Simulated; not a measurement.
# Ga8Se8, PBE: a self-consistent calculation at fixed positions

Program: an electronic-structure code (development build), plane waves with its own PAW datasets. The cell is a slab in vacuum. It was generated, and needn't be a real material.

## Input

Lengths are in Å, energies in eV and positions fractional. Keys for the starting density, mixing and convergence are left out.

```yaml
crystal:
  lattice:
    - [6.584221, 0.0, 0.0]
    - [-0.445889, -4.558353, 0.0]
    - [0.0, 0.0, 30.66800472]
  atoms:
    - { symbol: Ga, position: [0.693978, 0.860693, 0.5631872] }
    - { symbol: Ga, position: [0.342256, 0.653774, 0.3471484] }
    - { symbol: Ga, position: [0.365203, 0.146291, 0.43821146] }
    - { symbol: Ga, position: [0.695662, 0.368145, 0.65483886] }
    - { symbol: Se, position: [0.435139, 0.076236, 0.56134412] }
    - { symbol: Se, position: [0.59737, 0.444881, 0.34636658] }
    - { symbol: Se, position: [0.60745, 0.936387, 0.43872277] }
    - { symbol: Se, position: [0.456185, 0.587896, 0.65442491] }
    - { symbol: Se, position: [0.211573, 0.807493, 0.5239162] }
    - { symbol: Se, position: [0.795254, 0.702686, 0.30383972] }
    - { symbol: Se, position: [0.823028, 0.241519, 0.48019357] }
    - { symbol: Se, position: [0.246689, 0.323243, 0.69616028] }
    - { symbol: Ga, position: [0.087783, 0.496363, 0.56671061] }
    - { symbol: Ga, position: [0.955465, 0.026436, 0.34938016] }
    - { symbol: Ga, position: [0.954539, 0.51696, 0.43687374] }
    - { symbol: Ga, position: [0.077828, 0.015423, 0.65259372] }
kpoints:
  mp_grid: { grid: [3, 4, 1], shift: [0.5, 0.0, 0.0] }
magnetization:
  spin_polarized: false
scf:
  occupations: { method: fermi_dirac }
hamiltonian:
  pseudopotentials: { kind: paw }
  xc: pbe
basis:
  ecutwfc: 420
efield:
  axis: 3
  dipole_correction: true
```

## Result

- Free energy: -74002.8693 eV per cell, -4625.1793 eV per atom (its zero depends on the PAW datasets)
- Energy extrapolated to zero smearing: -74002.7928 eV per cell
- Valence electrons: 232
- k-points at the start of the run: 7
- Spin: not polarised

Electrons near each atom are the smooth valence density's integral over a sphere (radii in Å: Ga 1.40, Se 1.40). The spheres may overlap, only waves up to 11 Å⁻¹ are summed, and the values aren't ionic charges.

| Atom | Electrons |
|---|---|
| Ga 1 | 12.15 |
| Ga 2 | 12.23 |
| Ga 3 | 12.40 |
| Ga 4 | 12.39 |
| Se 5 | 15.53 |
| Se 6 | 15.60 |
| Se 7 | 15.54 |
| Se 8 | 15.62 |
| Se 9 | 15.51 |
| Se 10 | 15.36 |
| Se 11 | 15.50 |
| Se 12 | 15.35 |
| Ga 13 | 12.16 |
| Ga 14 | 11.87 |
| Ga 15 | 12.30 |
| Ga 16 | 11.95 |

Long-wave Fourier components of the smooth valence density, as its integral over the cell times exp(-iG·r), in electrons:

| h k l | d, Å | Re | Im |
|---|---|---|---|
| 0 0 1 | 30.668 | -167 | 1.02 |
| 0 0 2 | 15.334 | 35.2 | -1.07 |
| 0 0 3 | 10.223 | 45.6 | 0.37 |
| 0 0 4 | 7.667 | -28.1 | -0.07 |
| 1 0 0 | 6.553 | -15.4 | 4.37 |
| 1 0 1 | 6.408 | 43.1 | -6.99 |
| 1 0 -1 | 6.408 | -21.5 | 0.77 |
| 0 0 5 | 6.134 | -28.8 | 0.75 |
| 1 0 2 | 6.026 | -27.6 | 3.03 |
| 1 0 -2 | 6.026 | 28.7 | -2.48 |
| 1 0 3 | 5.517 | -11.8 | 3.60 |
| 1 0 -3 | 5.517 | -12.2 | 0.44 |
| 0 0 6 | 5.111 | 42.3 | -1.61 |
| 1 0 4 | 4.981 | 24.6 | -5.13 |

This state isn't known to be the ground state.
